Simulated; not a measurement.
# Ce3Co2Si6, PBE: a self-consistent calculation at fixed positions

Program: an electronic-structure code (development build), plane waves with its own PAW datasets. The cell is a crystal's, with a point defect. It was generated, and needn't be a real material.

## Input

Lengths are in Å, energies in eV and positions fractional. Keys for the starting density, mixing and convergence are left out.

```yaml
crystal:
  lattice:
    - [8.03444, 0.053262, 0.086952]
    - [-3.971094, 6.927014, 0.127538]
    - [0.045032, 0.102268, 4.200531]
  atoms:
    - { symbol: Ce, position: [0.998129, 0.998472, 0.9864] }
    - { symbol: Ce, position: [0.498389, 0.990998, 0.002934] }
    - { symbol: Ce, position: [0.993531, 0.504614, 0.009908] }
    - { symbol: Co, position: [0.328332, 0.666791, 0.515902] }
    - { symbol: Co, position: [0.663631, 0.324101, 0.507928] }
    - { symbol: Si, position: [0.164592, 0.351962, 0.508562] }
    - { symbol: Si, position: [0.82122, 0.161355, 0.507439] }
    - { symbol: Si, position: [0.650526, 0.821752, 0.512413] }
    - { symbol: Si, position: [0.834955, 0.670784, 0.510299] }
    - { symbol: Si, position: [0.169989, 0.830182, 0.512561] }
    - { symbol: Si, position: [0.3295, 0.173532, 0.501157] }
kpoints:
  mp_grid: { grid: [3, 3, 4], shift: [0.5, 0.0, 0.0] }
magnetization:
  spin_polarized: false
scf:
  occupations: { method: fermi_dirac }
  lower_state_search: "off"
hamiltonian:
  pseudopotentials: { kind: paw }
  xc: pbe
basis:
  ecutwfc: 420
```

## Result

- Free energy: -33798.3580 eV per cell, -3072.5780 eV per atom (its zero depends on the PAW datasets)
- Energy extrapolated to zero smearing: -33798.1089 eV per cell
- Valence electrons: 94
- k-points at the start of the run: 19
- Spin: not polarised

Electrons near each atom are the smooth valence density's integral over a sphere (radii in Å: Ce 1.40, Co 1.39, Si 1.40). The spheres may overlap, only waves up to 11 Å⁻¹ are summed, and the values aren't ionic charges.

| Atom | Electrons |
|---|---|
| Ce 1 | 9.34 |
| Ce 2 | 9.34 |
| Ce 3 | 9.34 |
| Co 4 | 16.95 |
| Co 5 | 16.75 |
| Si 6 | 3.55 |
| Si 7 | 3.65 |
| Si 8 | 3.55 |
| Si 9 | 3.52 |
| Si 10 | 3.67 |
| Si 11 | 3.44 |

Long-wave Fourier components of the smooth valence density, as its integral over the cell times exp(-iG·r), in electrons:

| h k l | d, Å | Re | Im |
|---|---|---|---|
| 1 0 0 | 6.992 | -3.28 | -0.12 |
| 0 1 0 | 6.947 | -2.77 | 0.89 |
| 1 -1 0 | 6.917 | -23.9 | 0.21 |
| 0 0 1 | 4.196 | -20.3 | 2.92 |
| 1 1 0 | 4.034 | 17.8 | 1.38 |
| 2 -1 0 | 4.016 | 31.2 | -0.58 |
| 1 -2 0 | 3.991 | 31.1 | 0.03 |
| 0 1 1 | 3.672 | 16.9 | 0.69 |
| 1 0 1 | 3.668 | 18.7 | 0.02 |
| 1 -1 -1 | 3.597 | 8.07 | -0.27 |
| 1 -1 1 | 3.578 | 6.80 | -0.37 |
| 1 0 -1 | 3.532 | 17.1 | 1.21 |
| 0 1 -1 | 3.517 | 17.9 | 0.91 |
| 2 0 0 | 3.496 | -1.29 | -0.24 |

This state isn't known to be the ground state.
